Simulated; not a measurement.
# Ga4Sr4Sn4, PBE: a self-consistent calculation at fixed positions

Program: an electronic-structure code (development build), plane waves with its own PAW datasets. The cell is strained, with displaced atoms. It was generated, and needn't be a real material.

## Input

Lengths are in Å, energies in eV and positions fractional. Keys for the starting density, mixing and convergence are left out.

```yaml
crystal:
  lattice:
    - [4.477356, 0.030694, 0.013802]
    - [-2.212096, 3.86184, 0.041532]
    - [0.056589, 0.229304, 18.225828]
  atoms:
    - { symbol: Ga, position: [0.339308, 0.644076, 0.163652] }
    - { symbol: Ga, position: [0.674863, 0.383801, 0.665449] }
    - { symbol: Ga, position: [0.329438, 0.728187, 0.340895] }
    - { symbol: Ga, position: [0.717538, 0.294328, 0.823833] }
    - { symbol: Sr, position: [0.013637, 0.04077, 0.002726] }
    - { symbol: Sr, position: [0.003584, 0.03883, 0.511091] }
    - { symbol: Sn, position: [0.343285, 0.723051, 0.61781] }
    - { symbol: Sn, position: [0.676729, 0.335551, 0.125874] }
    - { symbol: Sn, position: [0.253482, 0.624852, 0.894336] }
    - { symbol: Sn, position: [0.636765, 0.318533, 0.379369] }
    - { symbol: Sr, position: [0.002761, 0.017301, 0.240006] }
    - { symbol: Sr, position: [0.014107, 0.961386, 0.736088] }
kpoints:
  mp_grid: { grid: [5, 5, 1], shift: [0.0, 0.5, 0.5] }
magnetization:
  spin_polarized: false
scf:
  occupations: { method: fermi_dirac }
  lower_state_search: "off"
hamiltonian:
  pseudopotentials: { kind: paw }
  xc: pbe
basis:
  ecutwfc: 420
```

## Result

- Free energy: -53409.4278 eV per cell, -4450.7856 eV per atom (its zero depends on the PAW datasets)
- Energy extrapolated to zero smearing: -53409.3760 eV per cell
- Valence electrons: 148
- k-points at the start of the run: 13
- Spin: not polarised

Electrons near each atom are the smooth valence density's integral over a sphere (radii in Å: Ga 1.40, Sr 1.40, Sn 1.40). The spheres may overlap, only waves up to 11 Å⁻¹ are summed, and the values aren't ionic charges.

| Atom | Electrons |
|---|---|
| Ga 1 | 12.17 |
| Ga 2 | 12.18 |
| Ga 3 | 12.10 |
| Ga 4 | 12.03 |
| Sr 5 | 8.07 |
| Sr 6 | 8.04 |
| Sn 7 | 12.46 |
| Sn 8 | 12.45 |
| Sn 9 | 12.36 |
| Sn 10 | 12.39 |
| Sr 11 | 8.20 |
| Sr 12 | 8.27 |

Long-wave Fourier components of the smooth valence density, as its integral over the cell times exp(-iG·r), in electrons:

| h k l | d, Å | Re | Im |
|---|---|---|---|
| 0 0 1 | 18.221 | -0.92 | -0.23 |
| 0 0 2 | 9.111 | -19.5 | -5.15 |
| 0 0 3 | 6.074 | 2.28 | 0.27 |
| 0 0 4 | 4.555 | -37.4 | 5.80 |
| 1 0 0 | 3.900 | -9.93 | -1.61 |
| 0 1 0 | 3.876 | -12.9 | -1.36 |
| 1 -1 0 | 3.854 | -23.7 | -1.41 |
| 1 0 1 | 3.828 | -1.80 | 5.96 |
| 0 1 1 | 3.811 | 0.28 | -5.03 |
| 1 0 -1 | 3.800 | 15.0 | -7.82 |
| 1 -1 -1 | 3.776 | -8.54 | 8.53 |
| 0 1 -1 | 3.772 | -10.0 | -2.36 |
| 1 -1 1 | 3.765 | 6.72 | 2.89 |
| 0 0 5 | 3.644 | 3.39 | 10.1 |

This state isn't known to be the ground state.
